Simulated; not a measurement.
# W4Zr2, a composed functional: a self-consistent calculation at fixed positions

Program: an electronic-structure code (development build), plane waves with its own PAW datasets. The cell is a known structure type with other elements put in, at an estimated volume. It was generated, and needn't be a real material.

## Input

Lengths are in Å, energies in eV and positions fractional. Keys for the starting density, mixing and convergence are left out.

```yaml
crystal:
  lattice:
    - [0.0, 3.681072, 3.681072]
    - [3.681072, 0.0, 3.681072]
    - [3.681072, 3.681072, 0.0]
  atoms:
    - { symbol: W, position: [0.625, 0.625, 0.625] }
    - { symbol: W, position: [0.125, 0.625, 0.625] }
    - { symbol: W, position: [0.625, 0.625, 0.125] }
    - { symbol: W, position: [0.625, 0.125, 0.625] }
    - { symbol: Zr, position: [0.0, 0.0, 0.0] }
    - { symbol: Zr, position: [0.25, 0.25, 0.25] }
kpoints:
  mp_grid: { grid: [3, 3, 3], shift: [0, 0, 0] }
magnetization:
  spin_polarized: false
scf:
  occupations: { method: fermi_dirac, width: 0.1307 }
hamiltonian:
  pseudopotentials: { kind: paw }
  xc:
    exchange: pbe
    correlation: pbe
    exx: { coeff: 0.496, omega: 0.229 }
basis:
  ecutwfc: 420
```

## Result

The hybrid ran on the mesh above. Its free energy and density were then corrected to a 4×4×4 mesh, by adding the change that a PBE run showed between the two meshes.

- Free energy: -49923.6215 eV per cell, -8320.6036 eV per atom (its zero depends on the PAW datasets)
- Valence electrons: 80
- k-points at the start of the run: 4
- Spin: not polarised

Electrons near each atom are the smooth valence density's integral over a sphere (radii in Å: W 1.40, Zr 1.40). The spheres may overlap, only waves up to 11 Å⁻¹ are summed, and the values aren't ionic charges.

| Atom | Electrons |
|---|---|
| W 1 | 12.97 |
| W 2 | 12.97 |
| W 3 | 12.97 |
| W 4 | 12.97 |
| Zr 5 | 10.10 |
| Zr 6 | 10.10 |

Long-wave Fourier components of the smooth valence density, as its integral over the cell times exp(-iG·r), in electrons:

| h k l | d, Å | Re | Im |
|---|---|---|---|
| 1 1 1 | 4.250 | -5.95 | -5.95 |
| 0 0 1 | 4.250 | -5.95 | 5.95 |
| 0 1 0 | 4.250 | -5.95 | 5.95 |
| 1 0 0 | 4.250 | -5.95 | 5.95 |
| 0 1 -1 | 2.603 | 9.77 | 0.00 |
| 1 0 -1 | 2.603 | 9.77 | 0.00 |
| 1 1 2 | 2.603 | 9.77 | 0.00 |
| 1 2 1 | 2.603 | 9.77 | 0.00 |
| 1 -1 0 | 2.603 | 9.77 | 0.00 |
| 2 1 1 | 2.603 | 9.77 | 0.00 |
| 0 1 2 | 2.220 | 10.3 | 10.3 |
| 0 2 1 | 2.220 | 10.3 | 10.3 |
| 1 0 2 | 2.220 | 10.3 | 10.3 |
| 1 2 2 | 2.220 | 10.3 | -10.3 |

This state isn't known to be the ground state.
